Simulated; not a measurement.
# Si4In2Zn2, PBE with spin-orbit coupling: a self-consistent calculation at fixed positions

Program: an electronic-structure code (development build), plane waves with its own PAW datasets. The cell is a known structure type with other elements put in, then strained and with its atoms displaced. It was generated, and needn't be a real material.

## Input

Lengths are in Å, energies in eV and positions fractional. Keys for the starting density, mixing and convergence are left out.

```yaml
crystal:
  lattice:
    - [-3.536687, 3.509704, 2.788316]
    - [3.635286, -3.66675, 3.088678]
    - [3.561334, 3.691396, -2.972832]
  atoms:
    - { symbol: Si, position: [0.682152, 0.167719, 0.891566] }
    - { symbol: Si, position: [0.161367, 0.338826, 0.568204] }
    - { symbol: Si, position: [0.330322, 0.860032, 0.158435] }
    - { symbol: Si, position: [0.869215, 0.718907, 0.43999] }
    - { symbol: In, position: [0.220445, 0.259591, 0.96384] }
    - { symbol: In, position: [0.781847, 0.720724, 0.05787] }
    - { symbol: Zn, position: [0.73834, 0.243489, 0.475919] }
    - { symbol: Zn, position: [0.242198, 0.77302, 0.480775] }
kpoints:
  mp_grid: { grid: [4, 4, 4], shift: [0.0, 0.5, 0.5] }
magnetization:
  noncollinear: true
  spin_orbit: true
scf:
  occupations: { method: fermi_dirac }
hamiltonian:
  pseudopotentials: { kind: paw_fr }
  xc: pbe
basis:
  ecutwfc: 420
```

## Result

- Free energy: -20372.0092 eV per cell, -2546.5012 eV per atom (its zero depends on the PAW datasets)
- Energy extrapolated to zero smearing: -20371.9432 eV per cell
- Valence electrons: 66
- k-points at the start of the run: 32
- Spin: spinor wavefunctions, with every site's spin moment under 0.01 μB

Electrons near each atom are the smooth valence density's integral over a sphere (radii in Å: Si 1.40, In 1.40, Zn 1.40). The spheres may overlap, only waves up to 11 Å⁻¹ are summed, and the values aren't ionic charges.

| Atom | Electrons |
|---|---|
| Si 1 | 3.05 |
| Si 2 | 3.39 |
| Si 3 | 3.46 |
| Si 4 | 3.88 |
| In 5 | 11.54 |
| In 6 | 11.75 |
| Zn 7 | 11.78 |
| Zn 8 | 11.97 |

Long-wave Fourier components of the smooth valence density, as its integral over the cell times exp(-iG·r), in electrons:

| h k l | d, Å | Re | Im |
|---|---|---|---|
| 0 0 1 | 5.107 | -2.04 | -4.62 |
| 1 -1 0 | 5.066 | -3.21 | -3.74 |
| 0 1 -1 | 4.669 | -10.9 | -0.82 |
| 0 1 0 | 4.623 | 0.38 | -0.12 |
| 1 0 -1 | 4.475 | -4.38 | 0.32 |
| 1 0 0 | 4.435 | 4.26 | -0.23 |
| 1 -1 -1 | 3.597 | 33.5 | -0.86 |
| 1 -1 1 | 3.597 | 26.8 | 2.74 |
| 1 1 -1 | 2.934 | -27.4 | -0.03 |
| 1 -2 1 | 2.890 | -5.31 | 3.16 |
| 1 -2 0 | 2.879 | -12.1 | -0.31 |
| 0 1 -2 | 2.867 | -9.07 | -2.69 |
| 0 1 1 | 2.836 | 3.57 | -0.89 |
| 1 0 -2 | 2.821 | -1.89 | -0.42 |

This state isn't known to be the ground state.
